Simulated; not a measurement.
# Br6HfLa2, PBE: a self-consistent calculation at fixed positions

Program: an electronic-structure code (development build), plane waves with its own PAW datasets. The cell is a known structure type with other elements put in, then strained and with its atoms displaced. It was generated, and needn't be a real material.

## Input

Lengths are in Å, energies in eV and positions fractional. Keys for the starting density, mixing and convergence are left out.

```yaml
crystal:
  lattice:
    - [-0.095196, 5.168634, 5.294738]
    - [5.163175, 0.059618, 5.139924]
    - [5.176689, 5.027335, 0.046103]
  atoms:
    - { symbol: Br, position: [0.737322, 0.207934, 0.267754] }
    - { symbol: Br, position: [0.245171, 0.742534, 0.247158] }
    - { symbol: Br, position: [0.249914, 0.775001, 0.755191] }
    - { symbol: Br, position: [0.710632, 0.25439, 0.742069] }
    - { symbol: Br, position: [0.227291, 0.252197, 0.815806] }
    - { symbol: Br, position: [0.722183, 0.747009, 0.293655] }
    - { symbol: Hf, position: [0.000981, 0.981572, 0.0172] }
    - { symbol: La, position: [0.230609, 0.283584, 0.257609] }
    - { symbol: La, position: [0.694158, 0.78034, 0.796136] }
kpoints:
  mp_grid: { grid: [3, 3, 3], shift: [0.0, 0.0, 0.0] }
magnetization:
  spin_polarized: false
scf:
  occupations: { method: fermi_dirac }
  lower_state_search: "off"
hamiltonian:
  pseudopotentials: { kind: paw }
  xc: pbe
basis:
  ecutwfc: 420
```

## Result

- Free energy: -44930.1977 eV per cell, -4992.2442 eV per atom (its zero depends on the PAW datasets)
- Energy extrapolated to zero smearing: -44929.9903 eV per cell
- Valence electrons: 90
- k-points at the start of the run: 14
- Spin: not polarised

Electrons near each atom are the smooth valence density's integral over a sphere (radii in Å: Br 1.40, Hf 1.40, La 1.40). The spheres may overlap, only waves up to 11 Å⁻¹ are summed, and the values aren't ionic charges.

| Atom | Electrons |
|---|---|
| Br 1 | 6.18 |
| Br 2 | 6.23 |
| Br 3 | 6.19 |
| Br 4 | 6.08 |
| Br 5 | 6.14 |
| Br 6 | 6.11 |
| Hf 7 | 24.28 |
| La 8 | 8.13 |
| La 9 | 8.13 |

Long-wave Fourier components of the smooth valence density, as its integral over the cell times exp(-iG·r), in electrons:

| h k l | d, Å | Re | Im |
|---|---|---|---|
| 1 0 0 | 6.108 | 19.4 | -0.77 |
| 1 1 1 | 5.961 | 23.3 | 0.17 |
| 0 0 1 | 5.886 | 24.9 | -3.03 |
| 0 1 0 | 5.868 | 24.4 | 2.79 |
| 0 1 1 | 5.216 | 18.7 | 2.70 |
| 1 1 0 | 5.191 | 17.6 | 2.76 |
| 1 0 1 | 5.065 | 17.9 | -7.54 |
| 1 0 -1 | 3.717 | 22.3 | 2.27 |
| 2 1 1 | 3.698 | 22.7 | -0.79 |
| 1 -1 0 | 3.662 | 21.2 | 2.46 |
| 1 2 1 | 3.642 | 22.2 | 1.11 |
| 1 1 2 | 3.606 | 20.7 | -10.2 |
| 0 1 -1 | 3.557 | 21.5 | 2.46 |
| 2 1 0 | 3.181 | 17.4 | 2.00 |

This state isn't known to be the ground state.
